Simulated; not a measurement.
# Sb2I2F2TbRhIn5, a composed functional: a self-consistent calculation at fixed positions

Program: an electronic-structure code (development build), plane waves with its own PAW datasets. The cell is a stack of two films. It was generated, and needn't be a real material.

## Input

Lengths are in Å, energies in eV and positions fractional. Keys for the starting density, mixing and convergence are left out.

```yaml
crystal:
  lattice:
    - [4.360626, -0.084032, -0.018674]
    - [0.154272, -7.970981, 0.086492]
    - [-0.038056, -0.096009, 8.720333]
  atoms:
    - { symbol: Sb, position: [0.144399, 0.348137, 0.353499] }
    - { symbol: Sb, position: [0.627574, 0.032129, 0.1279] }
    - { symbol: I, position: [0.122918, 0.860715, 0.363186] }
    - { symbol: I, position: [0.609943, 0.545277, 0.124108] }
    - { symbol: F, position: [0.617169, 0.190734, 0.368844] }
    - { symbol: F, position: [0.101908, 0.206311, 0.128208] }
    - { symbol: Tb, position: [0.787892, 0.675328, 0.850379] }
    - { symbol: Rh, position: [0.784519, 0.178266, 0.8504] }
    - { symbol: In, position: [0.253087, 0.673453, 0.60872] }
    - { symbol: In, position: [0.766831, 0.960159, 0.616841] }
    - { symbol: In, position: [0.296676, 0.98198, 0.854386] }
    - { symbol: In, position: [0.779047, 0.368464, 0.598362] }
    - { symbol: In, position: [0.252014, 0.374892, 0.855491] }
kpoints:
  mp_grid: { grid: [4, 3, 2], shift: [0.0, 0.5, 0.0] }
magnetization:
  spin_polarized: false
scf:
  occupations: { method: fermi_dirac }
  lower_state_search: "off"
hamiltonian:
  pseudopotentials: { kind: paw }
  xc: { exchange: { b88: 0.86, rpbe: 0.14 }, correlation: pbe }
basis:
  ecutwfc: 420
```

## Result

- Free energy: -74154.4696 eV per cell, -5704.1900 eV per atom (its zero depends on the PAW datasets)
- Energy extrapolated to zero smearing: -74153.9943 eV per cell
- Valence electrons: 179
- k-points at the start of the run: 14
- Spin: not polarised

Electrons near each atom are the smooth valence density's integral over a sphere (radii in Å: Sb 1.40, I 1.40, F 0.96, Tb 1.40, Rh 1.40, In 1.40). The spheres may overlap, only waves up to 11 Å⁻¹ are summed, and the values aren't ionic charges.

| Atom | Electrons |
|---|---|
| Sb 1 | 12.94 |
| Sb 2 | 12.92 |
| I 3 | 15.18 |
| I 4 | 15.17 |
| F 5 | 6.66 |
| F 6 | 6.65 |
| Tb 7 | 17.05 |
| Rh 8 | 16.40 |
| In 9 | 11.60 |
| In 10 | 11.53 |
| In 11 | 11.63 |
| In 12 | 11.57 |
| In 13 | 11.55 |

Long-wave Fourier components of the smooth valence density, as its integral over the cell times exp(-iG·r), in electrons:

| h k l | d, Å | Re | Im |
|---|---|---|---|
| 0 0 1 | 8.719 | 8.85 | 14.9 |
| 0 1 0 | 7.965 | 5.15 | -11.4 |
| 0 1 1 | 5.946 | -6.51 | -8.44 |
| 0 1 -1 | 5.817 | 6.94 | -4.63 |
| 0 0 2 | 4.359 | -13.3 | 16.7 |
| 1 0 0 | 4.358 | 4.77 | 16.8 |
| 0 2 0 | 3.982 | -0.35 | 0.08 |
| 1 0 -1 | 3.913 | -1.15 | 9.43 |
| 1 1 0 | 3.887 | 6.06 | 2.62 |
| 1 0 1 | 3.884 | -29.3 | 17.6 |
| 0 1 2 | 3.860 | 5.75 | 9.17 |
| 0 1 -2 | 3.789 | -11.3 | -4.52 |
| 1 -1 0 | 3.762 | -5.28 | 5.13 |
| 0 2 1 | 3.653 | 19.9 | -37.0 |

This state isn't known to be the ground state.
